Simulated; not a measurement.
# Zr2Se2Ge2, Hartree-Fock: a self-consistent calculation at fixed positions

Program: an electronic-structure code (development build), plane waves with its own PAW datasets. The cell is strained, with displaced atoms. It was generated, and needn't be a real material.

## Input

Lengths are in Å, energies in eV and positions fractional. Keys for the starting density, mixing and convergence are left out.

```yaml
crystal:
  lattice:
    - [3.792383, 0.008526, 0.019331]
    - [0.008526, 3.793009, -0.009746]
    - [0.043143, -0.02175, 8.385172]
  atoms:
    - { symbol: Zr, position: [0.005437, 0.529298, 0.265875] }
    - { symbol: Zr, position: [0.487708, 0.014257, 0.735031] }
    - { symbol: Se, position: [0.009489, 0.50051, 0.615777] }
    - { symbol: Se, position: [0.481693, 0.000824, 0.380453] }
    - { symbol: Ge, position: [0.989742, 0.979649, 0.997731] }
    - { symbol: Ge, position: [0.500456, 0.492049, 0.001585] }
kpoints:
  mp_grid: { grid: [3, 3, 1], shift: [0, 0, 0] }
magnetization:
  spin_polarized: false
scf:
  occupations: { method: methfessel_paxton, width: 0.0116 }
hamiltonian:
  pseudopotentials: { kind: paw }
  xc: hf
basis:
  ecutwfc: 420
```

## Result

The hybrid ran on the mesh above. Its free energy and density were then corrected to a 5×5×2 mesh, by adding the change that a PBE run showed between the two meshes.

- Free energy: -27651.8946 eV per cell, -4608.6491 eV per atom (its zero depends on the PAW datasets)
- Valence electrons: 84
- k-points at the start of the run: 5
- Spin: not polarised

Electrons near each atom are the smooth valence density's integral over a sphere (radii in Å: Zr 1.40, Se 1.40, Ge 1.40). The spheres may overlap, only waves up to 11 Å⁻¹ are summed, and the values aren't ionic charges.

| Atom | Electrons |
|---|---|
| Zr 1 | 9.62 |
| Zr 2 | 9.59 |
| Se 3 | 15.27 |
| Se 4 | 15.28 |
| Ge 5 | 13.14 |
| Ge 6 | 13.14 |

Long-wave Fourier components of the smooth valence density, as its integral over the cell times exp(-iG·r), in electrons:

| h k l | d, Å | Re | Im |
|---|---|---|---|
| 0 0 1 | 8.385 | 2.07 | -0.20 |
| 0 0 2 | 4.192 | 9.65 | 0.24 |
| 0 1 0 | 3.793 | 0.02 | 1.51 |
| 1 0 0 | 3.792 | 0.05 | -2.28 |
| 1 0 1 | 3.469 | -0.48 | 5.30 |
| 0 1 -1 | 3.463 | -1.60 | 3.46 |
| 0 1 1 | 3.449 | 1.89 | -1.95 |
| 1 0 -1 | 3.442 | -0.11 | -0.75 |
| 1 0 2 | 2.827 | 0.99 | -17.4 |
| 0 1 -2 | 2.820 | -0.42 | -19.2 |
| 0 1 2 | 2.805 | -0.85 | 19.6 |
| 1 0 -2 | 2.798 | -0.06 | 19.4 |
| 0 0 3 | 2.795 | 33.7 | 0.55 |
| 1 1 0 | 2.688 | -11.9 | 2.86 |

This state isn't known to be the ground state.
